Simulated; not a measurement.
# Nb2N2, r2SCAN: a self-consistent calculation at fixed positions

Program: an electronic-structure code (development build), plane waves with its own PAW datasets. The cell is a known structure type with other elements put in, at an estimated volume. It was generated, and needn't be a real material.

## Input

Lengths are in Å, energies in eV and positions fractional. Keys for the starting density, mixing and convergence are left out.

```yaml
crystal:
  lattice:
    - [4.46841735, 2.23420868, 2.23420868]
    - [2.23420868, 4.46841735, 2.23420868]
    - [2.23420868, 2.23420868, 4.46841735]
  atoms:
    - { symbol: Nb, position: [0.0, 0.0, 0.0], spin: 2.0 }
    - { symbol: Nb, position: [0.5, 0.5, 0.5], spin: 2.0 }
    - { symbol: "N", position: [0.25, 0.25, 0.25] }
    - { symbol: "N", position: [0.75, 0.75, 0.75] }
kpoints:
  mp_grid: { grid: [7, 7, 7], shift: [0.0, 0.0, 0.0] }
magnetization:
  spin_polarized: true
scf:
  occupations: { method: gaussian, width: 0.0207 }
hamiltonian:
  pseudopotentials: { kind: paw }
  xc: r2scan
basis:
  ecutwfc: 500
```

## Result

- Free energy: -9901.2440 eV per cell, -2475.3110 eV per atom (its zero depends on the PAW datasets)
- Energy extrapolated to zero smearing: -9901.2435 eV per cell
- Valence electrons: 36
- k-points at the start of the run: 44
- Spin: collinear, with every site's spin moment under 0.01 μB

Electrons near each atom are the smooth valence density's integral over a sphere (radii in Å: Nb 1.40, N 1.02). The spheres may overlap, only waves up to 11 Å⁻¹ are summed, and the values aren't ionic charges.

| Atom | Electrons |
|---|---|
| Nb 1 | 11.57 |
| Nb 2 | 11.57 |
| N 3 | 5.05 |
| N 4 | 5.05 |

Long-wave Fourier components of the smooth valence density, as its integral over the cell times exp(-iG·r), in electrons:

| h k l | d, Å | Re | Im |
|---|---|---|---|
| 2 2 2 | 2.580 | 5.26 | 0.00 |
| 1 0 1 | 2.580 | 5.26 | 0.00 |
| 1 1 0 | 2.580 | 5.26 | 0.00 |
| 0 1 1 | 2.580 | 5.26 | 0.00 |
| 2 1 1 | 2.234 | 14.0 | 0.00 |
| 1 1 2 | 2.234 | 14.0 | 0.00 |
| 1 2 1 | 2.234 | 14.0 | 0.00 |
| 3 3 2 | 1.580 | 6.61 | 0.00 |
| 3 2 3 | 1.580 | 6.61 | 0.00 |
| 2 3 3 | 1.580 | 6.61 | 0.00 |
| 1 0 -1 | 1.580 | 6.61 | 0.00 |
| 1 -1 0 | 1.580 | 6.61 | 0.00 |
| 0 1 -1 | 1.580 | 6.61 | 0.00 |
| 4 3 3 | 1.347 | 0.95 | 0.00 |

This state isn't known to be the ground state.
